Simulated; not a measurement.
# Ge4Ca2Be4, PBE: a self-consistent calculation at fixed positions

Program: an electronic-structure code (development build), plane waves with its own PAW datasets. The cell is strained, with displaced atoms. It was generated, and needn't be a real material.

## Input

Lengths are in Å, energies in eV and positions fractional. Keys for the starting density, mixing and convergence are left out.

```yaml
crystal:
  lattice:
    - [4.013436, -0.001115, -0.025139]
    - [-0.001115, 4.088485, -0.032403]
    - [-0.062035, -0.079959, 9.635664]
  atoms:
    - { symbol: Ge, position: [0.231011, 0.278869, 0.362099] }
    - { symbol: Ge, position: [0.733549, 0.749944, 0.635404] }
    - { symbol: Ca, position: [0.267352, 0.24066, 0.741478] }
    - { symbol: Ca, position: [0.747511, 0.706454, 0.255911] }
    - { symbol: Be, position: [0.25188, 0.267166, 0.108996] }
    - { symbol: Be, position: [0.751202, 0.744483, 0.887945] }
    - { symbol: Ge, position: [0.714344, 0.229968, 0.984439] }
    - { symbol: Ge, position: [0.21632, 0.750938, 0.000129] }
    - { symbol: Be, position: [0.736915, 0.232575, 0.475928] }
    - { symbol: Be, position: [0.262702, 0.782626, 0.491881] }
kpoints:
  mp_grid: { grid: [5, 5, 2], shift: [0.5, 0.5, 0.5] }
magnetization:
  spin_polarized: false
scf:
  occupations: { method: methfessel_paxton, width: 0.0477 }
  lower_state_search: "off"
hamiltonian:
  pseudopotentials: { kind: paw }
  xc: pbe
basis:
  ecutwfc: 420
```

## Result

- Free energy: -21186.2583 eV per cell, -2118.6258 eV per atom (its zero depends on the PAW datasets)
- Energy extrapolated to zero smearing: -21186.2580 eV per cell
- Valence electrons: 84
- k-points at the start of the run: 25
- Spin: not polarised

Electrons near each atom are the smooth valence density's integral over a sphere (radii in Å: Ge 1.40, Ca 1.40, Be 1.31). The spheres may overlap, only waves up to 11 Å⁻¹ are summed, and the values aren't ionic charges.

| Atom | Electrons |
|---|---|
| Ge 1 | 13.20 |
| Ge 2 | 13.04 |
| Ca 3 | 8.55 |
| Ca 4 | 8.56 |
| Be 5 | 2.14 |
| Be 6 | 2.27 |
| Ge 7 | 13.18 |
| Ge 8 | 13.17 |
| Be 9 | 1.87 |
| Be 10 | 1.85 |

Long-wave Fourier components of the smooth valence density, as its integral over the cell times exp(-iG·r), in electrons:

| h k l | d, Å | Re | Im |
|---|---|---|---|
| 0 0 1 | 9.634 | 7.57 | 0.82 |
| 0 0 2 | 4.817 | 7.69 | 2.48 |
| 0 1 0 | 4.088 | -1.91 | 0.02 |
| 1 0 0 | 4.013 | -1.00 | 0.03 |
| 0 1 -1 | 3.785 | 6.02 | -3.88 |
| 0 1 1 | 3.741 | -1.34 | 3.87 |
| 1 0 -1 | 3.721 | 5.33 | 2.56 |
| 1 0 1 | 3.688 | -5.39 | -2.76 |
| 0 0 3 | 3.211 | 36.4 | 2.92 |
| 0 1 -2 | 3.142 | -16.3 | 2.36 |
| 1 0 -2 | 3.103 | -14.6 | -1.82 |
| 0 1 2 | 3.092 | 22.1 | -0.86 |
| 1 0 2 | 3.064 | 15.5 | 1.81 |
| 1 -1 0 | 2.865 | 10.2 | -1.51 |

This state isn't known to be the ground state.
